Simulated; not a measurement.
# Rh4As4, PBE: a self-consistent calculation at fixed positions

Program: an electronic-structure code (development build), plane waves with its own PAW datasets. The cell is strained, with displaced atoms. It was generated, and needn't be a real material.

## Input

Lengths are in Å, energies in eV and positions fractional. Keys for the starting density, mixing and convergence are left out.

```yaml
crystal:
  lattice:
    - [5.712907, 0.099806, -0.090774]
    - [0.063578, 3.657463, 0.053168]
    - [-0.096912, 0.089108, 6.170724]
  atoms:
    - { symbol: Rh, position: [0.061515, 0.290017, 0.208274] }
    - { symbol: Rh, position: [0.437465, 0.740603, 0.735757] }
    - { symbol: Rh, position: [0.539896, 0.189767, 0.270087] }
    - { symbol: Rh, position: [0.949443, 0.775697, 0.783123] }
    - { symbol: As, position: [0.195813, 0.2347, 0.576083] }
    - { symbol: As, position: [0.27457, 0.75356, 0.058718] }
    - { symbol: As, position: [0.709339, 0.246549, 0.914492] }
    - { symbol: As, position: [0.791106, 0.766439, 0.403379] }
kpoints:
  mp_grid: { grid: [3, 5, 3], shift: [0.5, 0.0, 0.5] }
magnetization:
  spin_polarized: false
scf:
  occupations: { method: fermi_dirac }
  lower_state_search: "off"
hamiltonian:
  pseudopotentials: { kind: paw }
  xc: pbe
basis:
  ecutwfc: 420
```

## Result

- Free energy: -45038.1737 eV per cell, -5629.7717 eV per atom (its zero depends on the PAW datasets)
- Energy extrapolated to zero smearing: -45038.0886 eV per cell
- Valence electrons: 128
- k-points at the start of the run: 23
- Spin: not polarised

Electrons near each atom are the smooth valence density's integral over a sphere (radii in Å: Rh 1.40, As 1.40). The spheres may overlap, only waves up to 11 Å⁻¹ are summed, and the values aren't ionic charges.

| Atom | Electrons |
|---|---|
| Rh 1 | 16.55 |
| Rh 2 | 16.57 |
| Rh 3 | 16.52 |
| Rh 4 | 16.54 |
| As 5 | 14.32 |
| As 6 | 14.65 |
| As 7 | 14.37 |
| As 8 | 14.36 |

Long-wave Fourier components of the smooth valence density, as the integral over the cell of the density times exp(-iG·r), in electrons:

| h k l | d, Å | Re | Im |
|---|---|---|---|
| 0 0 1 | 6.166 | 4.89 | 0.79 |
| 1 0 0 | 5.708 | 2.16 | -2.91 |
| 1 0 -1 | 4.258 | -2.92 | -1.20 |
| 1 0 1 | 4.123 | -0.84 | -0.74 |
| 0 1 0 | 3.655 | 5.50 | 1.08 |
| 0 1 1 | 3.186 | -25.3 | 0.83 |
| 1 1 0 | 3.129 | -3.82 | 3.41 |
| 0 1 -1 | 3.104 | 20.4 | 1.67 |
| 0 0 2 | 3.083 | -19.1 | 3.10 |
| 1 -1 0 | 3.029 | -3.58 | 2.50 |
| 2 0 0 | 2.854 | -1.78 | -1.88 |
| 1 1 1 | 2.799 | 32.8 | 13.4 |
| 1 1 -1 | 2.781 | 26.2 | -11.4 |
| 1 -1 -1 | 2.765 | -30.6 | -4.03 |

This state isn't known to be the ground state.
